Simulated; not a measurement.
# YSb2Si2, PBE: a self-consistent calculation at fixed positions

Program: an electronic-structure code (development build), plane waves with its own PAW datasets. The cell is a known structure type with other elements put in, at an estimated volume. It was generated, and needn't be a real material.

## Input

Lengths are in Å, energies in eV and positions fractional. Keys for the starting density, mixing and convergence are left out.

```yaml
crystal:
  lattice:
    - [0.0, 4.632557, 0.0]
    - [4.632557, 0.0, 0.0]
    - [2.316279, 2.316279, -5.315731]
  atoms:
    - { symbol: "Y", position: [0.0, 0.0, 0.0] }
    - { symbol: Sb, position: [0.75, 0.25, 0.5] }
    - { symbol: Sb, position: [0.25, 0.75, 0.5] }
    - { symbol: Si, position: [0.375, 0.375, 0.25] }
    - { symbol: Si, position: [0.625, 0.625, 0.75] }
kpoints:
  mp_grid: { grid: [4, 4, 4], shift: [0.0, 0.0, 0.5] }
magnetization:
  spin_polarized: false
scf:
  occupations: { method: fermi_dirac, width: 0.0392 }
  lower_state_search: "off"
hamiltonian:
  pseudopotentials: { kind: paw }
  xc: pbe
basis:
  ecutwfc: 420
```

## Result

- Free energy: -18087.4369 eV per cell, -3617.4874 eV per atom (its zero depends on the PAW datasets)
- Energy extrapolated to zero smearing: -18087.4099 eV per cell
- Valence electrons: 49
- k-points at the start of the run: 11
- Spin: not polarised

Electrons near each atom are the smooth valence density's integral over a sphere (radii in Å: Y 1.40, Sb 1.40, Si 1.40). The spheres may overlap, only waves up to 11 Å⁻¹ are summed, and the values aren't ionic charges.

| Atom | Electrons |
|---|---|
| Y 1 | 8.73 |
| Sb 2 | 13.26 |
| Sb 3 | 13.26 |
| Si 4 | 3.35 |
| Si 5 | 3.35 |

Long-wave Fourier components of the smooth valence density, as its integral over the cell times exp(-iG·r), in electrons:

| h k l | d, Å | Re | Im |
|---|---|---|---|
| 0 0 1 | 5.316 | -16.5 | 0.00 |
| 0 1 1 | 4.247 | 4.12 | 0.00 |
| 1 0 1 | 4.247 | 4.12 | 0.00 |
| 0 1 0 | 4.247 | 4.12 | 0.00 |
| 1 0 0 | 4.247 | 4.12 | 0.00 |
| 1 1 1 | 3.276 | -10.6 | 0.00 |
| 1 -1 0 | 3.276 | -10.6 | 0.00 |
| 0 1 2 | 2.815 | 5.99 | 0.00 |
| 1 0 2 | 2.815 | 5.99 | 0.00 |
| 0 1 -1 | 2.815 | 5.99 | 0.00 |
| 1 0 -1 | 2.815 | 5.99 | 0.00 |
| 1 1 2 | 2.789 | 21.4 | 0.00 |
| 1 1 0 | 2.789 | 21.4 | 0.00 |
| 1 -1 1 | 2.789 | 21.4 | 0.00 |

This state isn't known to be the ground state.
